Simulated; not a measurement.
# Lu2Ge6Be2, r2SCANh: a self-consistent calculation at fixed positions

Program: an electronic-structure code (development build), plane waves with its own PAW datasets. The cell is a known structure type with other elements put in, at an estimated volume. It was generated, and needn't be a real material.

## Input

Lengths are in Å, energies in eV and positions fractional. Keys for the starting density, mixing and convergence are left out.

```yaml
crystal:
  lattice:
    - [5.929088, 0.0, 0.0]
    - [-2.964544, 5.134742, 0.0]
    - [0.0, 0.0, 5.508098]
  atoms:
    - { symbol: Lu, position: [0.3333, 0.6667, 0.75] }
    - { symbol: Lu, position: [0.6666, 0.3333, 0.25] }
    - { symbol: Ge, position: [0.19322, 0.3864, 0.25] }
    - { symbol: Ge, position: [0.80682, 0.19322, 0.75] }
    - { symbol: Ge, position: [0.6136, 0.80682, 0.25] }
    - { symbol: Ge, position: [0.80678, 0.6136, 0.75] }
    - { symbol: Ge, position: [0.19318, 0.80678, 0.25] }
    - { symbol: Ge, position: [0.3864, 0.19318, 0.75] }
    - { symbol: Be, position: [0.0, 0.0, 0.0] }
    - { symbol: Be, position: [0.0, 0.0, 0.5] }
kpoints:
  mp_grid: { grid: [2, 2, 2], shift: [0, 0, 0] }
magnetization:
  spin_polarized: false
scf:
  occupations: { method: fermi_dirac }
hamiltonian:
  pseudopotentials: { kind: paw }
  xc: r2scanh
basis:
  ecutwfc: 500
```

## Result

The hybrid ran on the mesh above. Its free energy and density were then corrected to a 4×4×3 mesh, by adding the change that an r2SCAN run showed between the two meshes.

- Free energy: -55485.1629 eV per cell, -5548.5163 eV per atom (its zero depends on the PAW datasets)
- Valence electrons: 138
- k-points at the start of the run: 8
- Spin: not polarised

Electrons near each atom are the smooth valence density's integral over a sphere (radii in Å: Lu 1.40, Ge 1.40, Be 1.31). The spheres may overlap, only waves up to 11 Å⁻¹ are summed, and the values aren't ionic charges.

| Atom | Electrons |
|---|---|
| Lu 1 | 22.93 |
| Lu 2 | 22.93 |
| Ge 3 | 13.16 |
| Ge 4 | 13.16 |
| Ge 5 | 13.16 |
| Ge 6 | 13.16 |
| Ge 7 | 13.16 |
| Ge 8 | 13.16 |
| Be 9 | 1.91 |
| Be 10 | 1.91 |

Long-wave Fourier components of the smooth valence density, as its integral over the cell times exp(-iG·r), in electrons:

| h k l | d, Å | Re | Im |
|---|---|---|---|
| 0 1 0 | 5.135 | -20.2 | 0.00 |
| 1 0 0 | 5.135 | -20.2 | -0.01 |
| 1 -1 0 | 5.135 | -20.2 | -0.01 |
| 0 1 1 | 3.756 | -6.79 | 0.00 |
| 0 1 -1 | 3.756 | 6.79 | 0.00 |
| 1 0 1 | 3.756 | 6.79 | 0.01 |
| 1 0 -1 | 3.756 | -6.79 | -0.01 |
| 1 -1 1 | 3.756 | -6.79 | -0.01 |
| 1 -1 -1 | 3.756 | 6.79 | 0.01 |
| 1 1 0 | 2.965 | 20.3 | 0.01 |
| 1 -2 0 | 2.965 | 20.3 | 0.01 |
| 2 -1 0 | 2.965 | 20.3 | 0.02 |
| 0 0 2 | 2.754 | -86.9 | 0.00 |
| 0 2 0 | 2.567 | -39.0 | 0.00 |

This state isn't known to be the ground state.
